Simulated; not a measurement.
# Cd2Yb4Se8, PBE: a self-consistent calculation at fixed positions

Program: an electronic-structure code (development build), plane waves with its own PAW datasets. The cell is strained, with displaced atoms. It was generated, and needn't be a real material.

## Input

Lengths are in Å, energies in eV and positions fractional. Keys for the starting density, mixing and convergence are left out.

```yaml
crystal:
  lattice:
    - [0.081862, 5.703649, 5.770268]
    - [5.711911, 0.085385, 5.766746]
    - [5.704434, 5.692649, 0.092862]
  atoms:
    - { symbol: Cd, position: [0.002027, 0.998188, 0.997038] }
    - { symbol: Cd, position: [0.248387, 0.253289, 0.24845] }
    - { symbol: Yb, position: [0.622356, 0.622493, 0.626961] }
    - { symbol: Yb, position: [0.12476, 0.626236, 0.631708] }
    - { symbol: Yb, position: [0.627005, 0.622195, 0.125656] }
    - { symbol: Yb, position: [0.624532, 0.12631, 0.624345] }
    - { symbol: Se, position: [0.372642, 0.387892, 0.374607] }
    - { symbol: Se, position: [0.38546, 0.868392, 0.867072] }
    - { symbol: Se, position: [0.371466, 0.376724, 0.869831] }
    - { symbol: Se, position: [0.873204, 0.379381, 0.872983] }
    - { symbol: Se, position: [0.869862, 0.367301, 0.381107] }
    - { symbol: Se, position: [0.875187, 0.867148, 0.874917] }
    - { symbol: Se, position: [0.382531, 0.867758, 0.373306] }
    - { symbol: Se, position: [0.87624, 0.865945, 0.386976] }
kpoints:
  mp_grid: { grid: [3, 3, 3], shift: [0.5, 0.5, 0.0] }
magnetization:
  spin_polarized: false
scf:
  occupations: { method: fermi_dirac }
  lower_state_search: "off"
hamiltonian:
  pseudopotentials: { kind: paw }
  xc: pbe
basis:
  ecutwfc: 420
```

## Result

- Free energy: -115458.4005 eV per cell, -8247.0286 eV per atom (its zero depends on the PAW datasets)
- Energy extrapolated to zero smearing: -115458.0523 eV per cell
- Valence electrons: 264
- k-points at the start of the run: 14
- Spin: not polarised

Electrons near each atom are the smooth valence density's integral over a sphere (radii in Å: Cd 1.40, Yb 1.40, Se 1.40). The spheres may overlap, only waves up to 11 Å⁻¹ are summed, and the values aren't ionic charges.

| Atom | Electrons |
|---|---|
| Cd 1 | 18.91 |
| Cd 2 | 18.93 |
| Yb 3 | 22.03 |
| Yb 4 | 22.05 |
| Yb 5 | 22.03 |
| Yb 6 | 22.02 |
| Se 7 | 15.10 |
| Se 8 | 15.13 |
| Se 9 | 15.16 |
| Se 10 | 15.12 |
| Se 11 | 15.14 |
| Se 12 | 15.13 |
| Se 13 | 15.12 |
| Se 14 | 15.11 |

Long-wave Fourier components of the smooth valence density, as its integral over the cell times exp(-iG·r), in electrons:

| h k l | d, Å | Re | Im |
|---|---|---|---|
| 1 1 1 | 6.660 | -15.8 | -13.4 |
| 1 0 0 | 6.534 | -13.5 | 13.4 |
| 0 1 0 | 6.528 | -16.1 | 15.0 |
| 0 0 1 | 6.518 | -13.6 | 15.6 |
| 1 1 0 | 5.721 | 0.98 | 0.15 |
| 0 1 1 | 5.666 | -1.58 | 0.63 |
| 1 0 1 | 5.654 | 0.68 | -0.21 |
| 1 2 1 | 4.058 | 31.5 | 2.04 |
| 2 1 1 | 4.056 | 31.4 | -0.19 |
| 1 1 2 | 4.029 | 31.3 | 0.82 |
| 1 0 -1 | 3.995 | 31.3 | -1.41 |
| 0 1 -1 | 3.988 | 31.1 | -0.09 |
| 1 -1 0 | 3.977 | 31.1 | 1.60 |
| 2 2 1 | 3.478 | 40.2 | -40.7 |

This state isn't known to be the ground state.
